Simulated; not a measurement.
# Br6Ge2, revPBE with spin-orbit coupling: a self-consistent calculation at fixed positions

Program: an electronic-structure code (development build), plane waves with its own PAW datasets. The cell is a known structure type with other elements put in, at an estimated volume, with no exact symmetry. It was generated, and needn't be a real material.

## Input

Lengths are in Å, energies in eV and positions fractional. Keys for the starting density, mixing and convergence are left out.

```yaml
crystal:
  lattice:
    - [-0.01907378, 7.44882053, 0.06903689]
    - [6.4905661, -3.74103284, -0.00789057]
    - [-2.05403963, 3.67192286, -6.17344523]
  atoms:
    - { symbol: Br, position: [0.742759, 0.991807, 0.990875] }
    - { symbol: Br, position: [0.262866, 0.003307, 0.002596] }
    - { symbol: Br, position: [0.300841, 0.166907, 0.555853] }
    - { symbol: Br, position: [0.685293, 0.824528, 0.450112] }
    - { symbol: Br, position: [0.179812, 0.556718, 0.20281] }
    - { symbol: Br, position: [0.813772, 0.441818, 0.807762] }
    - { symbol: Ge, position: [0.342587, 0.910633, 0.225721] }
    - { symbol: Ge, position: [0.663661, 0.085624, 0.766246] }
kpoints:
  mp_grid: { grid: [3, 3, 3], shift: [0.0, 0.0, 0.0] }
magnetization:
  noncollinear: true
  spin_orbit: true
scf:
  occupations: { method: fermi_dirac, width: 0.0201 }
hamiltonian:
  pseudopotentials: { kind: paw_fr }
  xc: revpbe
basis:
  ecutwfc: 420
```

## Result

- Free energy: -25328.9824 eV per cell, -3166.1228 eV per atom (its zero depends on the PAW datasets)
- Energy extrapolated to zero smearing: -25328.9766 eV per cell
- Valence electrons: 70
- k-points at the start of the run: 14
- Spin: spinor wavefunctions, with every site's spin moment under 0.01 μB

Electrons near each atom are the smooth valence density's integral over a sphere (radii in Å: Br 1.40, Ge 1.40). The spheres may overlap, only waves up to 11 Å⁻¹ are summed, and the values aren't ionic charges.

| Atom | Electrons |
|---|---|
| Br 1 | 6.12 |
| Br 2 | 6.13 |
| Br 3 | 6.11 |
| Br 4 | 6.15 |
| Br 5 | 6.12 |
| Br 6 | 6.12 |
| Ge 7 | 13.09 |
| Ge 8 | 13.14 |

Long-wave Fourier components of the smooth valence density, as its integral over the cell times exp(-iG·r), in electrons:

| h k l | d, Å | Re | Im |
|---|---|---|---|
| 0 0 1 | 6.199 | 7.38 | 0.39 |
| 0 1 0 | 6.147 | 27.1 | 0.51 |
| 1 0 0 | 6.106 | -13.3 | 0.15 |
| 1 -1 1 | 6.068 | -13.6 | 0.06 |
| 1 -1 0 | 5.371 | -22.4 | 0.67 |
| 0 1 -1 | 5.281 | -13.7 | -0.53 |
| 1 0 1 | 5.275 | -23.7 | 0.16 |
| 0 1 1 | 3.804 | 20.3 | 0.76 |
| 1 0 -1 | 3.786 | 24.4 | -0.28 |
| 1 -2 1 | 3.745 | -9.57 | 0.26 |
| 1 -1 2 | 3.734 | 23.4 | -0.11 |
| 1 1 0 | 3.729 | -9.24 | -0.54 |
| 2 -1 1 | 3.724 | 29.0 | 0.03 |
| 1 -1 -1 | 3.258 | -5.09 | -0.85 |

This state isn't known to be the ground state.
